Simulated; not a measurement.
# PdCl2, PBE with spin-orbit coupling: a self-consistent calculation at fixed positions

Program: an electronic-structure code (development build), plane waves with its own PAW datasets. The cell is a known structure type with other elements put in, at an estimated volume. It was generated, and needn't be a real material.

## Input

Lengths are in Å, energies in eV and positions fractional. Keys for the starting density, mixing and convergence are left out.

```yaml
crystal:
  lattice:
    - [3.60525658, 0.0, 0.0]
    - [-1.80262779, 3.12224565, 0.0]
    - [0.0, 0.0, 5.94790904]
  atoms:
    - { symbol: Pd, position: [0.0, 0.0, 0.0], spin: 1, spin_axis: [1.0, 0.0, 0.0] }
    - { symbol: Cl, position: [0.33333, 0.66667, 0.25] }
    - { symbol: Cl, position: [0.66667, 0.33333, 0.75] }
kpoints:
  mp_grid: { grid: [6, 6, 3], shift: [0.0, 0.0, 0.0] }
magnetization:
  noncollinear: true
  spin_orbit: true
scf:
  occupations: { method: fermi_dirac }
hamiltonian:
  pseudopotentials: { kind: paw_fr }
  xc: pbe
basis:
  ecutwfc: 420
```

## Result

- Free energy: -9134.8252 eV per cell, -3044.9417 eV per atom (its zero depends on the PAW datasets)
- Energy extrapolated to zero smearing: -9134.8086 eV per cell
- Valence electrons: 32
- k-points at the start of the run: 34
- Spin: spinor wavefunctions
- Total spin moment of the cell: about (1.9, 0.0, 0.0) μB

Electrons near each atom are the smooth valence density's integral over a sphere (radii in Å: Pd 1.40, Cl 1.28). The spheres may overlap, only waves up to 11 Å⁻¹ are summed, and the values aren't ionic charges. The spin moments are the program's own, under a smooth weight round each atom that overlaps its neighbours', so an atom can show some of a neighbour's spin and they needn't add up to the total.

| Atom | Electrons | Spin moment (x, y, z), μB |
|---|---|---|
| Pd 1 | 16.98 | 1.03, 0.00, 0.00 |
| Cl 2 | 6.16 | 0.31, 0.00, 0.00 |
| Cl 3 | 6.16 | 0.31, 0.00, 0.00 |

Long-wave Fourier components of the smooth valence density, as the integral over the cell of the density times exp(-iG·r), in electrons:

| h k l | d, Å | Re | Im |
|---|---|---|---|
| 0 0 1 | 5.948 | 15.8 | 0.00 |
| 0 1 0 | 3.122 | 8.25 | 0.00 |
| 1 0 0 | 3.122 | 8.25 | 0.00 |
| 1 -1 0 | 3.122 | 8.25 | 0.00 |
| 0 0 2 | 2.974 | 4.67 | 0.00 |
| 0 1 1 | 2.764 | 16.1 | 0.00 |
| 0 1 -1 | 2.764 | 5.50 | 0.00 |
| 1 0 1 | 2.764 | 5.50 | 0.00 |
| 1 0 -1 | 2.764 | 16.1 | 0.00 |
| 1 -1 1 | 2.764 | 16.1 | 0.00 |
| 1 -1 -1 | 2.764 | 5.50 | 0.00 |
| 0 1 2 | 2.153 | 10.0 | 0.00 |
| 0 1 -2 | 2.153 | 9.96 | 0.00 |
| 1 0 2 | 2.153 | 9.96 | 0.00 |

This state isn't known to be the ground state.
